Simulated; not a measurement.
# Ba2Au4Se4, r2SCAN: a self-consistent calculation at fixed positions

Program: an electronic-structure code (development build), plane waves with its own PAW datasets. The cell is a known structure type with other elements put in, at an estimated volume. It was generated, and needn't be a real material.

## Input

Lengths are in Å, energies in eV and positions fractional. Keys for the starting density, mixing and convergence are left out.

```yaml
crystal:
  lattice:
    - [0.0, 6.47995, 0.0]
    - [6.47995, 0.0, 0.0]
    - [3.239975, 3.239975, -6.483885]
  atoms:
    - { symbol: Ba, position: [0.375, 0.625, 0.75] }
    - { symbol: Ba, position: [0.625, 0.375, 0.25] }
    - { symbol: Au, position: [0.0, 0.5, 0.5] }
    - { symbol: Au, position: [0.5, 0.0, 0.0] }
    - { symbol: Au, position: [0.0, 0.0, 0.5] }
    - { symbol: Au, position: [0.0, 0.0, 0.0] }
    - { symbol: Se, position: [0.1303, 0.3803, 0.2394] }
    - { symbol: Se, position: [0.3803, 0.1303, 0.7394] }
    - { symbol: Se, position: [0.8697, 0.6197, 0.7606] }
    - { symbol: Se, position: [0.6197, 0.8697, 0.2606] }
kpoints:
  mp_grid: { grid: [3, 3, 3], shift: [0.0, 0.0, 0.5] }
magnetization:
  spin_polarized: false
scf:
  occupations: { method: fermi_dirac, width: 0.1381 }
  lower_state_search: "off"
hamiltonian:
  pseudopotentials: { kind: paw }
  xc: r2scan
basis:
  ecutwfc: 500
```

## Result

- Free energy: -86505.0291 eV per cell, -8650.5029 eV per atom (its zero depends on the PAW datasets)
- Energy extrapolated to zero smearing: -86505.0281 eV per cell
- Valence electrons: 160
- k-points at the start of the run: 6
- Spin: not polarised

Electrons near each atom are the smooth valence density's integral over a sphere (radii in Å: Ba 1.40, Au 1.40, Se 1.40). The spheres may overlap, only waves up to 11 Å⁻¹ are summed, and the values aren't ionic charges.

| Atom | Electrons |
|---|---|
| Ba 1 | 7.39 |
| Ba 2 | 7.39 |
| Au 3 | 18.01 |
| Au 4 | 18.01 |
| Au 5 | 18.01 |
| Au 6 | 18.01 |
| Se 7 | 15.38 |
| Se 8 | 15.38 |
| Se 9 | 15.38 |
| Se 10 | 15.38 |

Long-wave Fourier components of the smooth valence density, as its integral over the cell times exp(-iG·r), in electrons:

| h k l | d, Å | Re | Im |
|---|---|---|---|
| 0 1 0 | 5.796 | 21.8 | 0.00 |
| 0 1 1 | 5.796 | 21.8 | 0.00 |
| 1 0 0 | 5.796 | 21.8 | 0.00 |
| 1 0 1 | 5.796 | -21.8 | 0.00 |
| 1 1 0 | 3.742 | -39.7 | 0.00 |
| 1 -1 1 | 3.742 | 39.7 | 0.00 |
| 1 -1 -1 | 3.742 | -39.7 | 0.00 |
| 1 1 2 | 3.742 | 39.7 | 0.00 |
| 0 1 -1 | 3.596 | 29.8 | 0.00 |
| 1 0 -1 | 3.596 | -29.8 | 0.00 |
| 0 1 2 | 3.596 | 29.8 | 0.00 |
| 1 0 2 | 3.596 | 29.8 | 0.00 |
| 0 0 2 | 3.242 | -3.37 | 0.00 |
| 0 2 1 | 3.240 | 53.4 | 0.00 |

This state isn't known to be the ground state.
